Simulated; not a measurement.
# O6B2Ag6, LDA: a self-consistent calculation at fixed positions

Program: an electronic-structure code (development build), plane waves with its own PAW datasets. The cell is a known structure type with other elements put in, at an estimated volume. It was generated, and needn't be a real material.

## Input

Lengths are in Å, energies in eV and positions fractional. Keys for the starting density, mixing and convergence are left out.

```yaml
crystal:
  lattice:
    - [8.419403, 0.0, 0.0]
    - [-4.209702, 7.291421, 0.0]
    - [0.0, 0.0, 3.426765]
  atoms:
    - { symbol: O, position: [0.5695, 0.1593, 0.25] }
    - { symbol: O, position: [0.4102, 0.5695, 0.75] }
    - { symbol: O, position: [0.8407, 0.4102, 0.25] }
    - { symbol: O, position: [0.4305, 0.8407, 0.75] }
    - { symbol: O, position: [0.5898, 0.4305, 0.25] }
    - { symbol: O, position: [0.1593, 0.5898, 0.75] }
    - { symbol: B, position: [0.6667, 0.3333, 0.25] }
    - { symbol: B, position: [0.3334, 0.6667, 0.75] }
    - { symbol: Ag, position: [0.2963, 0.3551, 0.25] }
    - { symbol: Ag, position: [0.9412, 0.2963, 0.75] }
    - { symbol: Ag, position: [0.6449, 0.9412, 0.25] }
    - { symbol: Ag, position: [0.7037, 0.6449, 0.75] }
    - { symbol: Ag, position: [0.0588, 0.7037, 0.25] }
    - { symbol: Ag, position: [0.3551, 0.0588, 0.75] }
kpoints:
  mp_grid: { grid: [3, 3, 5], shift: [0.0, 0.0, 0.0] }
magnetization:
  spin_polarized: false
scf:
  occupations: { method: methfessel_paxton, width: 0.0156 }
  lower_state_search: "off"
hamiltonian:
  pseudopotentials: { kind: paw }
  xc: lda
basis:
  ecutwfc: 420
```

## Result

- Free energy: -48371.6665 eV per cell, -3455.1190 eV per atom (its zero depends on the PAW datasets)
- Energy extrapolated to zero smearing: -48371.6663 eV per cell
- Valence electrons: 156
- k-points at the start of the run: 15
- Spin: not polarised

Electrons near each atom are the smooth valence density's integral over a sphere (radii in Å: O 0.95, B 1.15, Ag 1.40). The spheres may overlap, only waves up to 11 Å⁻¹ are summed, and the values aren't ionic charges.

| Atom | Electrons |
|---|---|
| O 1 | 5.88 |
| O 2 | 5.88 |
| O 3 | 5.88 |
| O 4 | 5.88 |
| O 5 | 5.88 |
| O 6 | 5.88 |
| B 7 | 6.87 |
| B 8 | 6.87 |
| Ag 9 | 17.89 |
| Ag 10 | 17.89 |
| Ag 11 | 17.89 |
| Ag 12 | 17.89 |
| Ag 13 | 17.89 |
| Ag 14 | 17.89 |

Long-wave Fourier components of the smooth valence density, as its integral over the cell times exp(-iG·r), in electrons:

| h k l | d, Å | Re | Im |
|---|---|---|---|
| 0 1 0 | 7.291 | -15.3 | 0.00 |
| 1 -1 0 | 7.291 | -15.3 | 0.00 |
| 1 0 0 | 7.291 | -15.3 | 0.00 |
| 1 -2 0 | 4.210 | -28.8 | 0.00 |
| 1 1 0 | 4.210 | -28.8 | 0.00 |
| 2 -1 0 | 4.210 | -28.8 | 0.00 |
| 0 2 0 | 3.646 | -4.92 | 0.00 |
| 2 -2 0 | 3.646 | -4.92 | 0.00 |
| 2 0 0 | 3.646 | -4.92 | 0.00 |
| 0 1 1 | 3.101 | -5.07 | 0.00 |
| 0 1 -1 | 3.101 | 5.07 | 0.00 |
| 1 -1 1 | 3.101 | -5.07 | 0.00 |
| 1 -1 -1 | 3.101 | 5.07 | 0.00 |
| 1 0 1 | 3.101 | 5.07 | 0.00 |

This state isn't known to be the ground state.
